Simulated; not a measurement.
# NCSiH3, r2SCAN: a self-consistent calculation at fixed positions

Program: an electronic-structure code (development build), plane waves with its own PAW datasets. The system is an isolated atom, molecule or cluster in a periodic box.

## Input

Lengths are in Å, energies in eV and positions fractional. Keys for the starting density, mixing and convergence are left out.

```yaml
crystal:
  lattice:
    - [10.625453, 0.0, 0.0]
    - [0.0, 11.690154, 0.0]
    - [0.0, 0.0, 11.423114]
  atoms:
    - { symbol: "N", position: [0.510529711, 0.645719077, 0.637437002] }
    - { symbol: C, position: [0.504608889, 0.574760222, 0.558470459] }
    - { symbol: Si, position: [0.506150113, 0.467797727, 0.442809781] }
    - { symbol: H, position: [0.528859678, 0.354280923, 0.49106944] }
    - { symbol: H, position: [0.610219092, 0.491232544, 0.362562998] }
    - { symbol: H, position: [0.389780908, 0.465915023, 0.376641314] }
kpoints:
  mp_grid: { grid: [1, 1, 1], shift: [0.0, 0.0, 0.0] }
magnetization:
  spin_polarized: false
scf:
  occupations: { method: methfessel_paxton, width: 0.0614 }
  lower_state_search: "off"
hamiltonian:
  pseudopotentials: { kind: paw }
  xc: r2scan
basis:
  ecutwfc: 500
```

## Result

- Free energy: -1321.8898 eV per cell, -220.3150 eV per atom (its zero depends on the PAW datasets)
- Energy extrapolated to zero smearing: -1321.8898 eV per cell
- Valence electrons: 16
- k-points at the start of the run: 1
- Spin: not polarised

Electrons near each atom are the smooth valence density's integral over a sphere (radii in Å: N 1.02, C 1.06, Si 1.40, H 0.66). The spheres may overlap, only waves up to 11 Å⁻¹ are summed, and the values aren't ionic charges.

| Atom | Electrons |
|---|---|
| N 1 | 5.03 |
| C 2 | 4.50 |
| Si 3 | 4.25 |
| H 4 | 0.74 |
| H 5 | 0.74 |
| H 6 | 0.74 |

Long-wave Fourier components of the smooth valence density, as its integral over the cell times exp(-iG·r), in electrons:

| h k l | d, Å | Re | Im |
|---|---|---|---|
| 0 1 0 | 11.690 | -12.4 | 4.00 |
| 0 0 1 | 11.423 | -12.4 | 2.51 |
| 1 0 0 | 10.626 | -14.7 | 0.76 |
| 0 1 1 | 8.170 | 5.72 | -3.40 |
| 0 1 -1 | 8.170 | 13.8 | -1.60 |
| 1 1 0 | 7.863 | 11.0 | -4.46 |
| 1 -1 0 | 7.863 | 11.5 | 3.39 |
| 1 0 1 | 7.780 | 11.2 | -3.33 |
| 1 0 -1 | 7.780 | 11.6 | 2.22 |
| 1 1 1 | 6.477 | -4.89 | 3.92 |
| 1 1 -1 | 6.477 | -12.7 | 1.79 |
| 1 -1 1 | 6.477 | -12.7 | -0.71 |
| 1 -1 -1 | 6.477 | -5.29 | -3.45 |
| 0 2 0 | 5.845 | 4.77 | -4.72 |

This state isn't known to be the ground state.
